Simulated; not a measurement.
# Mn, r2SCAN: a self-consistent calculation at fixed positions

Program: an electronic-structure code (development build), plane waves with its own PAW datasets. The cell is a known structure type with other elements put in, then strained and with its atoms displaced. It was generated, and needn't be a real material.

## Input

Lengths are in Å, energies in eV and positions fractional. Keys for the starting density, mixing and convergence are left out.

```yaml
crystal:
  lattice:
    - [-1.794803, 1.718478, 1.810996]
    - [1.691077, -1.860532, 1.849323]
    - [1.928622, 1.994351, -1.953049]
  atoms:
    - { symbol: Mn, position: [0.959971, 0.961814, 0.97599] }
kpoints:
  mp_grid: { grid: [7, 7, 7], shift: [0.0, 0.0, 0.5] }
magnetization:
  spin_polarized: false
scf:
  occupations: { method: fermi_dirac }
  lower_state_search: "off"
hamiltonian:
  pseudopotentials: { kind: paw }
  xc: r2scan
basis:
  ecutwfc: 500
```

## Result

- Free energy: -3899.9197 eV per cell, -3899.9197 eV per atom (its zero depends on the PAW datasets)
- Energy extrapolated to zero smearing: -3899.8490 eV per cell
- Valence electrons: 15
- k-points at the start of the run: 172
- Spin: not polarised

Electrons near each atom are the smooth valence density's integral over a sphere (radii in Å: Mn 1.40). The spheres may overlap, only waves up to 11 Å⁻¹ are summed, and the values aren't ionic charges.

| Atom | Electrons |
|---|---|
| Mn 1 | 13.71 |

Long-wave Fourier components of the smooth valence density, as its integral over the cell times exp(-iG·r), in electrons:

| h k l | d, Å | Re | Im |
|---|---|---|---|
| 0 1 -1 | 2.699 | 9.56 | 0.85 |
| 0 0 1 | 2.678 | 9.44 | 1.43 |
| 1 0 -1 | 2.636 | 9.39 | 0.95 |
| 1 0 0 | 2.506 | 8.80 | 2.26 |
| 0 1 0 | 2.500 | 8.82 | 2.16 |
| 1 -1 0 | 2.497 | 9.06 | 0.10 |
| 1 -1 1 | 1.849 | 6.79 | 1.11 |
| 1 1 -1 | 1.824 | 6.38 | 2.26 |
| 1 -1 -1 | 1.804 | 6.62 | -0.93 |
| 0 1 -2 | 1.594 | 5.80 | -0.36 |
| 1 1 -2 | 1.577 | 5.62 | 1.08 |
| 1 0 -2 | 1.567 | 5.66 | -0.28 |
| 1 -2 1 | 1.488 | 5.25 | -0.41 |
| 1 0 1 | 1.485 | 4.83 | 2.05 |

This state isn't known to be the ground state.
